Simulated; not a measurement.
# Sn4W4Ho4, a composed functional: a self-consistent calculation at fixed positions

Program: an electronic-structure code (development build), plane waves with its own PAW datasets. The cell is a known structure type with other elements put in, at an estimated volume. It was generated, and needn't be a real material.

## Input

Lengths are in Å, energies in eV and positions fractional. Keys for the starting density, mixing and convergence are left out.

```yaml
crystal:
  lattice:
    - [7.347558, 0.0, 0.0]
    - [0.0, 4.651453, 0.0]
    - [0.0, 0.0, 7.703452]
  atoms:
    - { symbol: Sn, position: [0.756, 0.25, 0.623] }
    - { symbol: Sn, position: [0.744, 0.75, 0.123] }
    - { symbol: Sn, position: [0.256, 0.25, 0.877] }
    - { symbol: Sn, position: [0.244, 0.75, 0.377] }
    - { symbol: W, position: [0.142, 0.25, 0.561] }
    - { symbol: W, position: [0.358, 0.75, 0.061] }
    - { symbol: W, position: [0.642, 0.25, 0.939] }
    - { symbol: W, position: [0.858, 0.75, 0.439] }
    - { symbol: Ho, position: [0.021, 0.25, 0.18] }
    - { symbol: Ho, position: [0.479, 0.75, 0.68] }
    - { symbol: Ho, position: [0.521, 0.25, 0.32] }
    - { symbol: Ho, position: [0.979, 0.75, 0.82] }
kpoints:
  mp_grid: { grid: [3, 4, 3], shift: [0.0, 0.0, 0.5] }
magnetization:
  spin_polarized: false
scf:
  occupations: { method: fermi_dirac }
  lower_state_search: "off"
hamiltonian:
  pseudopotentials: { kind: paw }
  xc: { exchange: { pbe: 0.82, rpbe: 0.18 }, correlation: lyp }
basis:
  ecutwfc: 420
```

## Result

- Free energy: -110819.5102 eV per cell, -9234.9592 eV per atom (its zero depends on the PAW datasets)
- Energy extrapolated to zero smearing: -110818.2040 eV per cell
- Valence electrons: 196
- k-points at the start of the run: 12
- Spin: not polarised

Electrons near each atom are the smooth valence density's integral over a sphere (radii in Å: Sn 1.40, W 1.40, Ho 1.40). The spheres may overlap, only waves up to 11 Å⁻¹ are summed, and the values aren't ionic charges.

| Atom | Electrons |
|---|---|
| Sn 1 | 12.69 |
| Sn 2 | 12.69 |
| Sn 3 | 12.69 |
| Sn 4 | 12.69 |
| W 5 | 12.37 |
| W 6 | 12.37 |
| W 7 | 12.37 |
| W 8 | 12.37 |
| Ho 9 | 19.07 |
| Ho 10 | 19.07 |
| Ho 11 | 19.07 |
| Ho 12 | 19.07 |

Long-wave Fourier components of the smooth valence density, as its integral over the cell times exp(-iG·r), in electrons:

| h k l | d, Å | Re | Im |
|---|---|---|---|
| 1 0 1 | 5.317 | 2.67 | 0.00 |
| 1 0 -1 | 5.317 | 2.67 | 0.00 |
| 0 1 1 | 3.982 | -15.4 | 0.00 |
| 0 1 -1 | 3.982 | 15.4 | 0.00 |
| 0 0 2 | 3.852 | -12.2 | 0.00 |
| 2 0 0 | 3.674 | 13.5 | 0.00 |
| 1 1 1 | 3.501 | -4.95 | 0.00 |
| 1 1 -1 | 3.501 | -4.95 | 0.00 |
| 1 -1 1 | 3.501 | 4.95 | 0.00 |
| 1 -1 -1 | 3.501 | 4.95 | 0.00 |
| 1 0 2 | 3.411 | 12.2 | 0.00 |
| 1 0 -2 | 3.411 | -12.2 | 0.00 |
| 2 0 1 | 3.316 | -3.60 | 0.00 |
| 2 0 -1 | 3.316 | 3.60 | 0.00 |

This state isn't known to be the ground state.
